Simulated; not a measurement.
# Sr2S2N2F2, PBE: a self-consistent calculation at fixed positions

Program: an electronic-structure code (development build), plane waves with its own PAW datasets. The cell is a known structure type with other elements put in, at an estimated volume. It was generated, and needn't be a real material.

## Input

Lengths are in Å, energies in eV and positions fractional. Keys for the starting density, mixing and convergence are left out.

```yaml
crystal:
  lattice:
    - [3.913806, 0.0, 0.0]
    - [0.0, 3.913806, 0.0]
    - [0.0, 0.0, 8.566645]
  atoms:
    - { symbol: Sr, position: [0.25, 0.25, 0.1677] }
    - { symbol: Sr, position: [0.75, 0.75, 0.8323] }
    - { symbol: S, position: [0.25, 0.25, 0.6648] }
    - { symbol: S, position: [0.75, 0.75, 0.3352] }
    - { symbol: "N", position: [0.25, 0.75, 0.0] }
    - { symbol: "N", position: [0.75, 0.25, 0.0] }
    - { symbol: F, position: [0.25, 0.75, 0.5] }
    - { symbol: F, position: [0.75, 0.25, 0.5] }
kpoints:
  mp_grid: { grid: [5, 5, 2], shift: [0.0, 0.0, 0.5] }
magnetization:
  spin_polarized: false
scf:
  occupations: { method: fermi_dirac, width: 0.0473 }
  lower_state_search: "off"
hamiltonian:
  pseudopotentials: { kind: paw }
  xc: pbe
basis:
  ecutwfc: 420
```

## Result

- Free energy: -11269.5918 eV per cell, -1408.6990 eV per atom (its zero depends on the PAW datasets)
- Energy extrapolated to zero smearing: -11269.5437 eV per cell
- Valence electrons: 56
- k-points at the start of the run: 6
- Spin: not polarised

Electrons near each atom are the smooth valence density's integral over a sphere (radii in Å: Sr 1.40, S 1.32, N 1.02, F 0.96). The spheres may overlap, only waves up to 11 Å⁻¹ are summed, and the values aren't ionic charges.

| Atom | Electrons |
|---|---|
| Sr 1 | 8.24 |
| Sr 2 | 8.24 |
| S 3 | 4.89 |
| S 4 | 4.89 |
| N 5 | 4.48 |
| N 6 | 4.48 |
| F 7 | 6.53 |
| F 8 | 6.53 |

Long-wave Fourier components of the smooth valence density, as its integral over the cell times exp(-iG·r), in electrons:

| h k l | d, Å | Re | Im |
|---|---|---|---|
| 0 0 1 | 8.567 | -0.70 | 0.00 |
| 0 0 2 | 4.283 | 10.2 | 0.00 |
| 0 1 1 | 3.560 | -4.13 | 0.00 |
| 0 1 -1 | 3.560 | 4.13 | 0.00 |
| 1 0 1 | 3.560 | -4.13 | 0.00 |
| 1 0 -1 | 3.560 | 4.13 | 0.00 |
| 0 1 2 | 2.889 | -11.7 | 0.00 |
| 0 1 -2 | 2.889 | 11.7 | 0.00 |
| 1 0 2 | 2.889 | -11.7 | 0.00 |
| 1 0 -2 | 2.889 | 11.7 | 0.00 |
| 0 0 3 | 2.856 | -8.38 | 0.00 |
| 1 1 0 | 2.768 | 4.01 | 0.00 |
| 1 -1 0 | 2.768 | -4.01 | 0.00 |
| 1 1 1 | 2.634 | -6.08 | 0.00 |

This state isn't known to be the ground state.
